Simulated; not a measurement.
# Si3LiCa4N6, r2SCAN: a self-consistent calculation at fixed positions

Program: an electronic-structure code (development build), plane waves with its own PAW datasets. The cell is disordered. It was generated, and needn't be a real material.

## Input

Lengths are in Å, energies in eV and positions fractional. Keys for the starting density, mixing and convergence are left out.

```yaml
crystal:
  lattice:
    - [6.10005, -0.642312, -1.120402]
    - [-0.325082, 5.762891, 1.066412]
    - [1.720324, -0.797145, 5.900617]
  atoms:
    - { symbol: Si, position: [0.545987, 0.093456, 0.047207] }
    - { symbol: Si, position: [0.589188, 0.118721, 0.441325] }
    - { symbol: Si, position: [0.291552, 0.305675, 0.558864] }
    - { symbol: Li, position: [0.400735, 0.438772, 0.914951] }
    - { symbol: Ca, position: [0.296636, 0.700888, 0.291429] }
    - { symbol: Ca, position: [0.778029, 0.524007, 0.156013] }
    - { symbol: Ca, position: [0.861589, 0.476073, 0.647795] }
    - { symbol: Ca, position: [0.988833, 0.064933, 0.191442] }
    - { symbol: "N", position: [0.074336, 0.893094, 0.599142] }
    - { symbol: "N", position: [0.789918, 0.977077, 0.645815] }
    - { symbol: "N", position: [0.073367, 0.769493, 0.881718] }
    - { symbol: "N", position: [0.31604, 0.713167, 0.699767] }
    - { symbol: "N", position: [0.019667, 0.137343, 0.781713] }
    - { symbol: "N", position: [0.657155, 0.772957, 0.455711] }
kpoints:
  mp_grid: { grid: [3, 3, 3], shift: [0.5, 0.0, 0.5] }
magnetization:
  spin_polarized: false
scf:
  occupations: { method: fermi_dirac }
  lower_state_search: "off"
hamiltonian:
  pseudopotentials: { kind: paw }
  xc: r2scan
basis:
  ecutwfc: 500
```

## Result

- Free energy: -11704.8648 eV per cell, -836.0618 eV per atom (its zero depends on the PAW datasets)
- Energy extrapolated to zero smearing: -11704.7634 eV per cell
- Valence electrons: 85
- k-points at the start of the run: 14
- Spin: not polarised

Electrons near each atom are the smooth valence density's integral over a sphere (radii in Å: Si 1.40, Li 1.40, Ca 1.40, N 1.02). The spheres may overlap, only waves up to 11 Å⁻¹ are summed, and the values aren't ionic charges.

| Atom | Electrons |
|---|---|
| Si 1 | 3.15 |
| Si 2 | 3.47 |
| Si 3 | 3.21 |
| Li 4 | 2.85 |
| Ca 5 | 8.59 |
| Ca 6 | 8.62 |
| Ca 7 | 8.54 |
| Ca 8 | 8.50 |
| N 9 | 4.47 |
| N 10 | 4.51 |
| N 11 | 4.51 |
| N 12 | 4.42 |
| N 13 | 4.58 |
| N 14 | 4.63 |

Long-wave Fourier components of the smooth valence density, as its integral over the cell times exp(-iG·r), in electrons:

| h k l | d, Å | Re | Im |
|---|---|---|---|
| 0 0 1 | 6.149 | -7.97 | 1.24 |
| 1 0 0 | 6.079 | 13.8 | 4.74 |
| 0 1 0 | 5.757 | 1.15 | 10.8 |
| 1 -1 0 | 4.652 | -0.55 | -0.69 |
| 1 0 1 | 4.613 | 4.13 | 5.40 |
| 0 1 1 | 4.320 | -0.20 | -4.89 |
| 0 1 -1 | 4.093 | -3.15 | -6.19 |
| 1 0 -1 | 4.081 | 0.77 | -8.15 |
| 1 1 0 | 3.827 | 14.1 | -6.03 |
| 1 -1 1 | 3.801 | 3.41 | -6.85 |
| 1 -1 -1 | 3.624 | 0.67 | -4.58 |
| 1 1 1 | 3.427 | -1.14 | -1.62 |
| 1 1 -1 | 3.097 | 8.05 | 2.08 |
| 0 0 2 | 3.074 | -11.9 | -12.2 |

This state isn't known to be the ground state.
